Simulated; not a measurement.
# MoK4O8, a composed functional: a self-consistent calculation at fixed positions

Program: an electronic-structure code (development build), plane waves with its own PAW datasets. The cell is a crystal's, with a point defect. It was generated, and needn't be a real material.

## Input

Lengths are in Å, energies in eV and positions fractional. Keys for the starting density, mixing and convergence are left out.

```yaml
crystal:
  lattice:
    - [0.026235, 6.35446, -0.009798]
    - [6.328376, -3.150594, 0.036027]
    - [3.328237, 0.025064, -6.903066]
  atoms:
    - { symbol: Mo, position: [0.817563, 0.647382, 0.228494] }
    - { symbol: K, position: [0.84656, 0.687161, 0.745794] }
    - { symbol: K, position: [0.151785, 0.307864, 0.256153] }
    - { symbol: K, position: [0.50314, 0.014059, 0.767787] }
    - { symbol: K, position: [0.477933, 0.978522, 0.232834] }
    - { symbol: O, position: [0.329669, 0.666532, 0.621022] }
    - { symbol: O, position: [0.66477, 0.331625, 0.390295] }
    - { symbol: O, position: [0.101177, 0.182391, 0.628577] }
    - { symbol: O, position: [0.927697, 0.825422, 0.358589] }
    - { symbol: O, position: [0.37229, 0.277742, 0.923728] }
    - { symbol: O, position: [0.088632, 0.70614, 0.083849] }
    - { symbol: O, position: [0.619106, 0.711, 0.075229] }
    - { symbol: O, position: [0.907759, 0.288176, 0.918143] }
kpoints:
  mp_grid: { grid: [3, 3, 3], shift: [0.0, 0.5, 0.0] }
magnetization:
  spin_polarized: false
scf:
  occupations: { method: fermi_dirac }
  lower_state_search: "off"
hamiltonian:
  pseudopotentials: { kind: paw }
  xc:
    exchange: { pbe: { weight: 1.0, kappa: 0.936, mu: 0.2485 } }
    correlation: { pbe: { weight: 1.0, beta: 0.0804 } }
basis:
  ecutwfc: 420
```

## Result

- Free energy: -15698.5468 eV per cell, -1207.5805 eV per atom (its zero depends on the PAW datasets)
- Energy extrapolated to zero smearing: -15698.1469 eV per cell
- Valence electrons: 98
- k-points at the start of the run: 14
- Spin: not polarised

Electrons near each atom are the smooth valence density's integral over a sphere (radii in Å: Mo 1.40, K 1.40, O 0.95). The spheres may overlap, only waves up to 11 Å⁻¹ are summed, and the values aren't ionic charges.

| Atom | Electrons |
|---|---|
| Mo 1 | 13.88 |
| K 2 | 7.82 |
| K 3 | 7.83 |
| K 4 | 7.82 |
| K 5 | 7.82 |
| O 6 | 5.19 |
| O 7 | 5.62 |
| O 8 | 5.20 |
| O 9 | 5.67 |
| O 10 | 5.20 |
| O 11 | 5.64 |
| O 12 | 5.66 |
| O 13 | 5.19 |

Long-wave Fourier components of the smooth valence density, as its integral over the cell times exp(-iG·r), in electrons:

| h k l | d, Å | Re | Im |
|---|---|---|---|
| 0 0 1 | 6.919 | 6.86 | -11.9 |
| 0 1 1 | 5.803 | 5.87 | 8.36 |
| 0 1 0 | 5.726 | -3.66 | 9.08 |
| 1 0 0 | 5.571 | 4.01 | 8.33 |
| 1 -1 0 | 5.542 | 3.63 | -11.2 |
| 1 0 1 | 4.873 | 6.04 | -3.48 |
| 1 -1 -1 | 4.837 | 7.01 | 4.49 |
| 1 0 -1 | 3.950 | -9.73 | 6.12 |
| 1 -1 1 | 3.948 | -9.92 | -5.27 |
| 0 1 2 | 3.762 | 13.3 | -6.24 |
| 0 1 -1 | 3.699 | -10.0 | -3.22 |
| 1 1 1 | 3.512 | -9.29 | 6.70 |
| 1 -2 -1 | 3.484 | -7.20 | -9.20 |
| 0 0 2 | 3.460 | -20.2 | -2.27 |

This state isn't known to be the ground state.
